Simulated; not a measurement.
# Y2Se6Ag2Ba2, a composed functional: a self-consistent calculation at fixed positions

Program: an electronic-structure code (development build), plane waves with its own PAW datasets. The cell is strained, with displaced atoms. It was generated, and needn't be a real material.

## Input

Lengths are in Å, energies in eV and positions fractional. Keys for the starting density, mixing and convergence are left out.

```yaml
crystal:
  lattice:
    - [4.260346, -0.00136, -0.122154]
    - [2.132424, -7.109525, 0.260529]
    - [0.306494, 0.487613, -10.191965]
  atoms:
    - { symbol: "Y", position: [0.982643, 0.008438, 0.996435] }
    - { symbol: "Y", position: [0.010483, 0.9929, 0.492821] }
    - { symbol: Se, position: [0.650867, 0.716293, 0.942012] }
    - { symbol: Se, position: [0.351964, 0.282352, 0.449289] }
    - { symbol: Se, position: [0.377947, 0.266884, 0.043271] }
    - { symbol: Se, position: [0.626146, 0.730986, 0.532969] }
    - { symbol: Ag, position: [0.536354, 0.931264, 0.748733] }
    - { symbol: Ag, position: [0.479563, 0.053663, 0.234905] }
    - { symbol: Se, position: [0.072405, 0.836995, 0.256182] }
    - { symbol: Se, position: [0.916457, 0.160477, 0.745096] }
    - { symbol: Ba, position: [0.251981, 0.503774, 0.754661] }
    - { symbol: Ba, position: [0.746218, 0.496731, 0.245906] }
kpoints:
  mp_grid: { grid: [5, 3, 2], shift: [0.5, 0.5, 0.0] }
magnetization:
  spin_polarized: false
scf:
  occupations: { method: fermi_dirac }
  lower_state_search: "off"
hamiltonian:
  pseudopotentials: { kind: paw }
  xc:
    exchange: { pbe: { weight: 1.0, kappa: 0.863, mu: 0.2251 } }
    correlation: { pbe: { weight: 1.0, beta: 0.0469 } }
basis:
  ecutwfc: 420
```

## Result

- Free energy: -67752.9173 eV per cell, -5646.0764 eV per atom (its zero depends on the PAW datasets)
- Energy extrapolated to zero smearing: -67752.9171 eV per cell
- Valence electrons: 176
- k-points at the start of the run: 16
- Spin: not polarised

Electrons near each atom are the smooth valence density's integral over a sphere (radii in Å: Y 1.40, Se 1.40, Ag 1.40, Ba 1.40). The spheres may overlap, only waves up to 11 Å⁻¹ are summed, and the values aren't ionic charges.

| Atom | Electrons |
|---|---|
| Y 1 | 8.82 |
| Y 2 | 8.91 |
| Se 3 | 15.13 |
| Se 4 | 15.09 |
| Se 5 | 15.17 |
| Se 6 | 15.16 |
| Ag 7 | 18.20 |
| Ag 8 | 18.20 |
| Se 9 | 15.25 |
| Se 10 | 15.20 |
| Ba 11 | 7.38 |
| Ba 12 | 7.37 |

Long-wave Fourier components of the smooth valence density, as its integral over the cell times exp(-iG·r), in electrons:

| h k l | d, Å | Re | Im |
|---|---|---|---|
| 0 0 1 | 10.147 | 0.46 | -0.44 |
| 0 1 0 | 7.085 | 41.2 | 1.55 |
| 0 1 -1 | 6.080 | 5.34 | -2.12 |
| 0 1 1 | 5.571 | -4.00 | -3.31 |
| 0 0 2 | 5.073 | -10.6 | 2.81 |
| 0 1 -2 | 4.319 | -18.4 | 2.40 |
| 1 1 0 | 4.080 | -26.1 | 1.47 |
| 1 0 0 | 4.070 | -26.8 | 2.95 |
| 0 1 2 | 3.955 | -28.1 | -5.44 |
| 1 0 1 | 3.890 | -20.0 | 3.02 |
| 1 1 1 | 3.825 | 17.9 | 2.67 |
| 1 1 -1 | 3.748 | -21.3 | 1.96 |
| 1 0 -1 | 3.673 | 16.3 | 2.82 |
| 0 2 0 | 3.543 | -15.1 | 1.10 |

This state isn't known to be the ground state.
